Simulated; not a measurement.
# Pb2Ag2Br2O2, PBE: a self-consistent calculation at fixed positions

Program: an electronic-structure code (development build), plane waves with its own PAW datasets. The cell is strained, with displaced atoms. It was generated, and needn't be a real material.

## Input

Lengths are in Å, energies in eV and positions fractional. Keys for the starting density, mixing and convergence are left out.

```yaml
crystal:
  lattice:
    - [3.848861, 0.004748, 0.006771]
    - [0.004748, 3.885345, 0.004667]
    - [0.018829, 0.012977, 10.756471]
  atoms:
    - { symbol: Pb, position: [0.299684, 0.253217, 0.895898] }
    - { symbol: Pb, position: [0.703214, 0.743476, 0.111557] }
    - { symbol: Ag, position: [0.29572, 0.236668, 0.347931] }
    - { symbol: Ag, position: [0.804303, 0.689322, 0.645922] }
    - { symbol: Br, position: [0.225459, 0.214009, 0.599024] }
    - { symbol: Br, position: [0.741245, 0.764767, 0.41492] }
    - { symbol: O, position: [0.704213, 0.241301, 0.994391] }
    - { symbol: O, position: [0.244985, 0.710091, 0.035365] }
kpoints:
  mp_grid: { grid: [5, 5, 2], shift: [0.0, 0.0, 0.0] }
magnetization:
  spin_polarized: false
scf:
  occupations: { method: gaussian, width: 0.1372 }
  lower_state_search: "off"
hamiltonian:
  pseudopotentials: { kind: paw }
  xc: pbe
basis:
  ecutwfc: 420
```

## Result

- Free energy: -45691.5474 eV per cell, -5711.4434 eV per atom (its zero depends on the PAW datasets)
- Energy extrapolated to zero smearing: -45691.5474 eV per cell
- Valence electrons: 92
- k-points at the start of the run: 26
- Spin: not polarised

Electrons near each atom are the smooth valence density's integral over a sphere (radii in Å: Pb 1.40, Ag 1.40, Br 1.40, O 0.95). The spheres may overlap, only waves up to 11 Å⁻¹ are summed, and the values aren't ionic charges.

| Atom | Electrons |
|---|---|
| Pb 1 | 12.30 |
| Pb 2 | 12.29 |
| Ag 3 | 17.94 |
| Ag 4 | 18.07 |
| Br 5 | 6.22 |
| Br 6 | 6.22 |
| O 7 | 5.80 |
| O 8 | 5.76 |

Long-wave Fourier components of the smooth valence density, as its integral over the cell times exp(-iG·r), in electrons:

| h k l | d, Å | Re | Im |
|---|---|---|---|
| 0 0 1 | 10.756 | -0.50 | -1.53 |
| 0 0 2 | 5.378 | 9.73 | -3.01 |
| 0 1 0 | 3.885 | -4.48 | -1.09 |
| 1 0 0 | 3.849 | -5.51 | -0.38 |
| 0 1 1 | 3.657 | -5.16 | -5.10 |
| 0 1 -1 | 3.651 | 5.55 | 3.81 |
| 1 0 1 | 3.628 | -14.2 | 6.69 |
| 1 0 -1 | 3.620 | 1.97 | -8.29 |
| 0 0 3 | 3.586 | 28.8 | -0.63 |
| 0 1 2 | 3.153 | 36.5 | 6.43 |
| 0 1 -2 | 3.146 | -35.7 | -5.60 |
| 1 0 2 | 3.135 | 28.4 | -7.45 |
| 1 0 -2 | 3.125 | -32.3 | 9.53 |
| 1 1 0 | 2.738 | -32.6 | 3.74 |

This state isn't known to be the ground state.
